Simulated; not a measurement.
# RbHgF3, a composed functional: a self-consistent calculation at fixed positions

Program: an electronic-structure code (development build), plane waves with its own PAW datasets. The cell is disordered. It was generated, and needn't be a real material.

## Input

Lengths are in Å, energies in eV and positions fractional. Keys for the starting density, mixing and convergence are left out.

```yaml
crystal:
  lattice:
    - [4.398478, -0.612527, 0.095992]
    - [-0.463274, 4.729301, 0.250542]
    - [-1.086222, 0.102952, 4.594724]
  atoms:
    - { symbol: Rb, position: [0.881725, 0.866226, 0.314657] }
    - { symbol: Hg, position: [0.738964, 0.307282, 0.752841] }
    - { symbol: F, position: [0.360477, 0.097671, 0.997815] }
    - { symbol: F, position: [0.306187, 0.393915, 0.192562] }
    - { symbol: F, position: [0.428548, 0.853081, 0.756357] }
kpoints:
  mp_grid: { grid: [4, 4, 4], shift: [0.0, 0.0, 0.5] }
magnetization:
  spin_polarized: false
scf:
  occupations: { method: fermi_dirac }
  lower_state_search: "off"
hamiltonian:
  pseudopotentials: { kind: paw }
  xc: { exchange: { pbe: 0.87, slater: 0.13 }, correlation: pbesol }
basis:
  ecutwfc: 420
```

## Result

- Free energy: -19452.3019 eV per cell, -3890.4604 eV per atom (its zero depends on the PAW datasets)
- Energy extrapolated to zero smearing: -19452.2262 eV per cell
- Valence electrons: 50
- k-points at the start of the run: 32
- Spin: not polarised

Electrons near each atom are the smooth valence density's integral over a sphere (radii in Å: Rb 1.40, Hg 1.40, F 0.96). The spheres may overlap, only waves up to 11 Å⁻¹ are summed, and the values aren't ionic charges.

| Atom | Electrons |
|---|---|
| Rb 1 | 7.47 |
| Hg 2 | 18.45 |
| F 3 | 6.57 |
| F 4 | 6.54 |
| F 5 | 6.59 |

Long-wave Fourier components of the smooth valence density, as the integral over the cell of the density times exp(-iG·r), in electrons:

| h k l | d, Å | Re | Im |
|---|---|---|---|
| 0 1 0 | 4.623 | 2.36 | -12.9 |
| 0 0 1 | 4.612 | 6.59 | 10.9 |
| 1 0 0 | 4.239 | -8.45 | 6.06 |
| 1 -1 0 | 3.531 | -8.47 | -6.28 |
| 1 0 -1 | 3.474 | 7.31 | 0.09 |
| 0 1 1 | 3.348 | 9.92 | -5.92 |
| 0 1 -1 | 3.188 | -5.80 | -5.87 |
| 1 -1 -1 | 3.119 | -6.11 | 20.9 |
| 1 0 1 | 2.857 | -17.2 | -13.2 |
| 1 1 0 | 2.832 | 3.69 | -1.15 |
| 1 -1 1 | 2.568 | 3.89 | -24.9 |
| 1 1 -1 | 2.528 | -20.2 | -11.8 |
| 1 1 1 | 2.313 | 9.08 | 8.67 |
| 0 2 0 | 2.311 | -6.14 | 13.5 |

This state isn't known to be the ground state.
